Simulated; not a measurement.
# YSb, a composed functional: a self-consistent calculation at fixed positions

Program: an electronic-structure code (development build), plane waves with its own PAW datasets. The cell is a known structure type with other elements put in, at an estimated volume. It was generated, and needn't be a real material.

## Input

Lengths are in Å, energies in eV and positions fractional. Keys for the starting density, mixing and convergence are left out.

```yaml
crystal:
  lattice:
    - [0.0, 3.11159, 3.11159]
    - [3.11159, 0.0, 3.11159]
    - [3.11159, 3.11159, 0.0]
  atoms:
    - { symbol: "Y", position: [0.0, 0.0, 0.0] }
    - { symbol: Sb, position: [0.5, 0.5, 0.5] }
kpoints:
  mp_grid: { grid: [3, 3, 3], shift: [0, 0, 0] }
magnetization:
  spin_polarized: false
scf:
  occupations: { method: fermi_dirac, width: 0.084 }
hamiltonian:
  pseudopotentials: { kind: paw }
  xc:
    exchange: hjs_pbesol
    correlation: pbesol
    exx: { coeff: 0.325, omega: 0.224 }
basis:
  ecutwfc: 420
```

## Result

The hybrid ran on the mesh above. Its free energy and density were then corrected to a 5×5×5 mesh, by adding the change that a PBEsol run showed between the two meshes.

- Free energy: -10260.8439 eV per cell, -5130.4220 eV per atom (its zero depends on the PAW datasets)
- Valence electrons: 26
- k-points at the start of the run: 4
- Spin: not polarised

Electrons near each atom are the smooth valence density's integral over a sphere (radii in Å: Y 1.40, Sb 1.40). The spheres may overlap, only waves up to 11 Å⁻¹ are summed, and the values aren't ionic charges.

| Atom | Electrons |
|---|---|
| Y 1 | 8.74 |
| Sb 2 | 13.31 |

Long-wave Fourier components of the smooth valence density, as its integral over the cell times exp(-iG·r), in electrons:

| h k l | d, Å | Re | Im |
|---|---|---|---|
| 0 0 1 | 3.593 | -4.05 | 0.00 |
| 0 1 0 | 3.593 | -4.05 | 0.00 |
| 1 0 0 | 3.593 | -4.05 | 0.00 |
| 1 1 1 | 3.593 | -4.05 | 0.00 |
| 0 1 1 | 3.112 | 14.5 | 0.00 |
| 1 0 1 | 3.112 | 14.5 | 0.00 |
| 1 1 0 | 3.112 | 14.5 | 0.00 |
| 1 2 1 | 2.200 | 9.89 | 0.00 |
| 2 1 1 | 2.200 | 9.89 | 0.00 |
| 0 1 -1 | 2.200 | 9.89 | 0.00 |
| 1 0 -1 | 2.200 | 9.89 | 0.00 |
| 1 1 2 | 2.200 | 9.89 | 0.00 |
| 1 -1 0 | 2.200 | 9.89 | 0.00 |
| 1 2 2 | 1.876 | -2.82 | 0.00 |

This state isn't known to be the ground state.
